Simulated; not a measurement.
# CdRb2Se2O6, r2SCAN: a self-consistent calculation at fixed positions

Program: an electronic-structure code (development build), plane waves with its own PAW datasets. The cell is a known structure type with other elements put in, at an estimated volume, with no exact symmetry. It was generated, and needn't be a real material.

## Input

Lengths are in Å, energies in eV and positions fractional. Keys for the starting density, mixing and convergence are left out.

```yaml
crystal:
  lattice:
    - [5.77433194, 0.0189209, 0.10909909]
    - [-2.8707802, 4.96537219, -0.11805603]
    - [-2.75731598, 1.56521, 6.55281204]
  atoms:
    - { symbol: Cd, position: [0.997575, 0.992784, 0.004073] }
    - { symbol: Rb, position: [0.81482, 0.189035, 0.417013] }
    - { symbol: Rb, position: [0.200212, 0.806876, 0.586782] }
    - { symbol: Se, position: [0.622426, 0.360089, 0.884525] }
    - { symbol: Se, position: [0.381779, 0.640029, 0.127802] }
    - { symbol: O, position: [0.759379, 0.250935, 0.777665] }
    - { symbol: O, position: [0.734907, 0.692888, 0.767834] }
    - { symbol: O, position: [0.283336, 0.25238, 0.776901] }
    - { symbol: O, position: [0.277155, 0.749494, 0.2326] }
    - { symbol: O, position: [0.715809, 0.74346, 0.222449] }
    - { symbol: O, position: [0.266959, 0.29382, 0.232117] }
kpoints:
  mp_grid: { grid: [4, 4, 3], shift: [0.0, 0.5, 0.0] }
magnetization:
  spin_polarized: false
scf:
  occupations: { method: gaussian, width: 0.1207 }
  lower_state_search: "off"
hamiltonian:
  pseudopotentials: { kind: paw }
  xc: r2scan
basis:
  ecutwfc: 500
```

## Result

- Free energy: -29191.1755 eV per cell, -2653.7432 eV per atom (its zero depends on the PAW datasets)
- Energy extrapolated to zero smearing: -29191.1755 eV per cell
- Valence electrons: 106
- k-points at the start of the run: 24
- Spin: not polarised

Electrons near each atom are the smooth valence density's integral over a sphere (radii in Å: Cd 1.40, Rb 1.40, Se 1.40, O 0.95). The spheres may overlap, only waves up to 11 Å⁻¹ are summed, and the values aren't ionic charges.

| Atom | Electrons |
|---|---|
| Cd 1 | 18.55 |
| Rb 2 | 7.46 |
| Rb 3 | 7.46 |
| Se 4 | 16.97 |
| Se 5 | 17.65 |
| O 6 | 5.76 |
| O 7 | 5.79 |
| O 8 | 5.77 |
| O 9 | 5.97 |
| O 10 | 5.83 |
| O 11 | 5.76 |

Long-wave Fourier components of the smooth valence density, as its integral over the cell times exp(-iG·r), in electrons:

| h k l | d, Å | Re | Im |
|---|---|---|---|
| 0 0 1 | 6.623 | 30.9 | -1.14 |
| 1 0 0 | 4.879 | -2.03 | 0.35 |
| 0 1 0 | 4.854 | 0.71 | 0.65 |
| 1 -1 -1 | 4.776 | -2.35 | -0.45 |
| 1 -1 0 | 4.532 | 16.0 | 0.70 |
| 1 0 -1 | 4.436 | 15.7 | 0.01 |
| 0 1 1 | 4.403 | 19.1 | -0.39 |
| 1 0 1 | 3.562 | -17.1 | 2.48 |
| 0 1 -1 | 3.561 | -17.2 | 0.19 |
| 1 -1 -2 | 3.438 | -16.2 | -1.06 |
| 0 0 2 | 3.312 | -7.53 | -0.36 |
| 1 -1 1 | 3.176 | 42.0 | -2.17 |
| 1 0 -2 | 3.083 | 40.8 | 1.40 |
| 0 1 2 | 3.067 | 44.5 | -1.46 |

This state isn't known to be the ground state.
